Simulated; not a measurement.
# SmCs, a composed functional: a self-consistent calculation at fixed positions

Program: an electronic-structure code (development build), plane waves with its own PAW datasets. The cell is a known structure type with other elements put in, then strained and with its atoms displaced. It was generated, and needn't be a real material.

## Input

Lengths are in Å, energies in eV and positions fractional. Keys for the starting density, mixing and convergence are left out.

```yaml
crystal:
  lattice:
    - [0.094381, 3.374571, 3.459466]
    - [3.436852, 0.024934, 3.528912]
    - [3.414611, 3.421776, 0.047175]
  atoms:
    - { symbol: Sm, position: [0.962435, 0.996223, 0.019056] }
    - { symbol: Cs, position: [0.440832, 0.480985, 0.537589] }
kpoints:
  mp_grid: { grid: [5, 5, 5], shift: [0.5, 0.5, 0.5] }
magnetization:
  spin_polarized: false
scf:
  occupations: { method: fermi_dirac, width: 0.0148 }
  lower_state_search: "off"
hamiltonian:
  pseudopotentials: { kind: paw }
  xc: { exchange: rpbe, correlation: lyp }
basis:
  ecutwfc: 420
```

## Result

- Free energy: -13916.3430 eV per cell, -6958.1715 eV per atom (its zero depends on the PAW datasets)
- Energy extrapolated to zero smearing: -13916.3402 eV per cell
- Valence electrons: 25
- k-points at the start of the run: 63
- Spin: not polarised

Electrons near each atom are the smooth valence density's integral over a sphere (radii in Å: Sm 1.40, Cs 1.40). The spheres may overlap, only waves up to 11 Å⁻¹ are summed, and the values aren't ionic charges.

| Atom | Electrons |
|---|---|
| Sm 1 | 13.78 |
| Cs 2 | 6.78 |

Long-wave Fourier components of the smooth valence density, as its integral over the cell times exp(-iG·r), in electrons:

| h k l | d, Å | Re | Im |
|---|---|---|---|
| 1 1 1 | 4.003 | 6.35 | 0.35 |
| 0 1 0 | 3.962 | 6.30 | -0.29 |
| 0 0 1 | 3.930 | 6.30 | -0.22 |
| 1 0 0 | 3.857 | 6.22 | 0.87 |
| 1 1 0 | 3.469 | 12.8 | 4.26 |
| 1 0 1 | 3.385 | 13.1 | 1.60 |
| 0 1 1 | 3.377 | 13.1 | -1.33 |
| 1 2 1 | 2.462 | 8.68 | 1.81 |
| 0 1 -1 | 2.431 | 8.53 | 1.60 |
| 1 1 2 | 2.417 | 8.62 | 0.17 |
| 2 1 1 | 2.414 | 7.81 | 3.53 |
| 1 0 -1 | 2.379 | 7.69 | 3.27 |
| 1 -1 0 | 2.365 | 8.12 | 1.81 |
| 2 2 1 | 2.102 | 4.59 | 1.63 |

This state isn't known to be the ground state.
